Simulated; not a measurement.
# S6Tl6P2, PBE: a self-consistent calculation at fixed positions

Program: an electronic-structure code (development build), plane waves with its own PAW datasets. The cell is a known structure type with other elements put in, then strained and with its atoms displaced. It was generated, and needn't be a real material.

## Input

Lengths are in Å, energies in eV and positions fractional. Keys for the starting density, mixing and convergence are left out.

```yaml
crystal:
  lattice:
    - [5.591105, -0.065611, 0.08482]
    - [-0.116892, 9.901514, -0.066029]
    - [-0.86848, -0.033684, 6.810763]
  atoms:
    - { symbol: S, position: [0.672398, 0.247154, 0.437847] }
    - { symbol: S, position: [0.317952, 0.750411, 0.56349] }
    - { symbol: Tl, position: [0.72712, 0.55509, 0.319527] }
    - { symbol: Tl, position: [0.275928, 0.051502, 0.665839] }
    - { symbol: Tl, position: [0.271446, 0.445684, 0.672227] }
    - { symbol: Tl, position: [0.732506, 0.942934, 0.335211] }
    - { symbol: P, position: [0.398001, 0.251158, 0.257645] }
    - { symbol: P, position: [0.606075, 0.749112, 0.746744] }
    - { symbol: S, position: [0.245182, 0.086751, 0.176959] }
    - { symbol: S, position: [0.752931, 0.585036, 0.831583] }
    - { symbol: S, position: [0.741246, 0.913386, 0.829529] }
    - { symbol: S, position: [0.247505, 0.42024, 0.165202] }
    - { symbol: Tl, position: [0.826923, 0.242437, 0.975598] }
    - { symbol: Tl, position: [0.183507, 0.750828, 0.027065] }
kpoints:
  mp_grid: { grid: [3, 2, 3], shift: [0.5, 0.5, 0.5] }
magnetization:
  spin_polarized: false
scf:
  occupations: { method: fermi_dirac }
  lower_state_search: "off"
hamiltonian:
  pseudopotentials: { kind: paw }
  xc: pbe
basis:
  ecutwfc: 420
```

## Result

- Free energy: -75588.5058 eV per cell, -5399.1790 eV per atom (its zero depends on the PAW datasets)
- Energy extrapolated to zero smearing: -75588.3802 eV per cell
- Valence electrons: 124
- k-points at the start of the run: 9
- Spin: not polarised

Electrons near each atom are the smooth valence density's integral over a sphere (radii in Å: S 1.32, Tl 1.40, P 1.39). The spheres may overlap, only waves up to 11 Å⁻¹ are summed, and the values aren't ionic charges.

| Atom | Electrons |
|---|---|
| S 1 | 5.61 |
| S 2 | 5.52 |
| Tl 3 | 11.16 |
| Tl 4 | 11.16 |
| Tl 5 | 11.16 |
| Tl 6 | 11.16 |
| P 7 | 6.04 |
| P 8 | 6.10 |
| S 9 | 5.60 |
| S 10 | 5.56 |
| S 11 | 5.66 |
| S 12 | 5.47 |
| Tl 13 | 11.17 |
| Tl 14 | 11.17 |

Long-wave Fourier components of the smooth valence density, as its integral over the cell times exp(-iG·r), in electrons:

| h k l | d, Å | Re | Im |
|---|---|---|---|
| 0 1 0 | 9.899 | 0.56 | 0.63 |
| 0 0 1 | 6.823 | 0.83 | -0.42 |
| 0 1 -1 | 5.651 | 2.55 | -0.21 |
| 0 1 1 | 5.585 | -4.76 | 0.50 |
| 1 0 0 | 5.556 | -6.60 | -0.30 |
| 0 2 0 | 4.949 | 3.98 | -0.66 |
| 1 -1 0 | 4.897 | 0.50 | 0.85 |
| 1 1 0 | 4.794 | -0.37 | 0.10 |
| 1 0 -1 | 4.565 | -0.54 | 0.82 |
| 1 -1 -1 | 4.164 | -5.08 | 1.84 |
| 1 1 -1 | 4.127 | 6.85 | -0.27 |
| 1 0 1 | 4.090 | 27.6 | -0.15 |
| 0 2 -1 | 4.031 | -19.2 | -1.19 |
| 0 2 1 | 3.982 | -20.3 | -0.85 |

This state isn't known to be the ground state.
